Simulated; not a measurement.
# Eu2Lu2Cu2Te6, PBE: a self-consistent calculation at fixed positions

Program: an electronic-structure code (development build), plane waves with its own PAW datasets. The cell matches entry 7246423 of the Crystallography Open Database, at 0.997 times its volume per atom.

## Input

Lengths are in Å, energies in eV and positions fractional. Keys for the starting density, mixing and convergence are left out.

```yaml
crystal:
  lattice:
    - [4.2896, 0.0, 0.0]
    - [2.1448, -7.136979, 0.0]
    - [0.0, 0.0, -11.106785]
  atoms:
    - { symbol: Eu, position: [0.75518, 0.48964, 0.75] }
    - { symbol: Eu, position: [0.24482, 0.51036, 0.25] }
    - { symbol: Lu, position: [0.0, 0.0, 0.0] }
    - { symbol: Lu, position: [0.0, 0.0, 0.5] }
    - { symbol: Cu, position: [0.47008, 0.05984, 0.75] }
    - { symbol: Cu, position: [0.52992, 0.94016, 0.25] }
    - { symbol: Te, position: [0.08013, 0.83974, 0.75] }
    - { symbol: Te, position: [0.91987, 0.16026, 0.25] }
    - { symbol: Te, position: [0.35886, 0.28228, 0.93912] }
    - { symbol: Te, position: [0.64114, 0.71772, 0.43912] }
    - { symbol: Te, position: [0.64114, 0.71772, 0.06088] }
    - { symbol: Te, position: [0.35886, 0.28228, 0.56088] }
kpoints:
  mp_grid: { grid: [5, 3, 2], shift: [0.0, 0.5, 0.0] }
magnetization:
  spin_polarized: false
scf:
  occupations: { method: fermi_dirac }
  lower_state_search: "off"
hamiltonian:
  pseudopotentials: { kind: paw }
  xc: pbe
basis:
  ecutwfc: 420
```

## Result

- Free energy: -102127.4249 eV per cell, -8510.6187 eV per atom (its zero depends on the PAW datasets)
- Energy extrapolated to zero smearing: -102126.4818 eV per cell
- Valence electrons: 218
- k-points at the start of the run: 16
- Spin: not polarised

Electrons near each atom are the smooth valence density's integral over a sphere (radii in Å: Eu 1.40, Lu 1.40, Cu 1.40, Te 1.40). The spheres may overlap, only waves up to 11 Å⁻¹ are summed, and the values aren't ionic charges.

| Atom | Electrons |
|---|---|
| Eu 1 | 14.72 |
| Eu 2 | 14.72 |
| Lu 3 | 22.81 |
| Lu 4 | 22.81 |
| Cu 5 | 18.49 |
| Cu 6 | 18.49 |
| Te 7 | 14.28 |
| Te 8 | 14.28 |
| Te 9 | 14.23 |
| Te 10 | 14.23 |
| Te 11 | 14.23 |
| Te 12 | 14.23 |

Long-wave Fourier components of the smooth valence density, as its integral over the cell times exp(-iG·r), in electrons:

| h k l | d, Å | Re | Im |
|---|---|---|---|
| 0 1 0 | 7.137 | 53.3 | 0.00 |
| 0 1 1 | 6.004 | 11.7 | 0.00 |
| 0 1 -1 | 6.004 | -11.7 | 0.00 |
| 0 0 2 | 5.553 | -6.91 | 0.00 |
| 0 1 2 | 4.383 | 14.7 | 0.00 |
| 0 1 -2 | 4.383 | 14.7 | 0.00 |
| 1 0 0 | 4.108 | -0.67 | 0.00 |
| 1 1 0 | 4.108 | -0.67 | 0.00 |
| 1 0 1 | 3.853 | 6.99 | 0.00 |
| 1 0 -1 | 3.853 | -6.99 | 0.00 |
| 1 1 1 | 3.853 | -6.99 | 0.00 |
| 1 1 -1 | 3.853 | 6.99 | 0.00 |
| 0 2 0 | 3.568 | 33.2 | 0.00 |
| 0 2 1 | 3.397 | -6.85 | 0.00 |

This state isn't known to be the ground state.
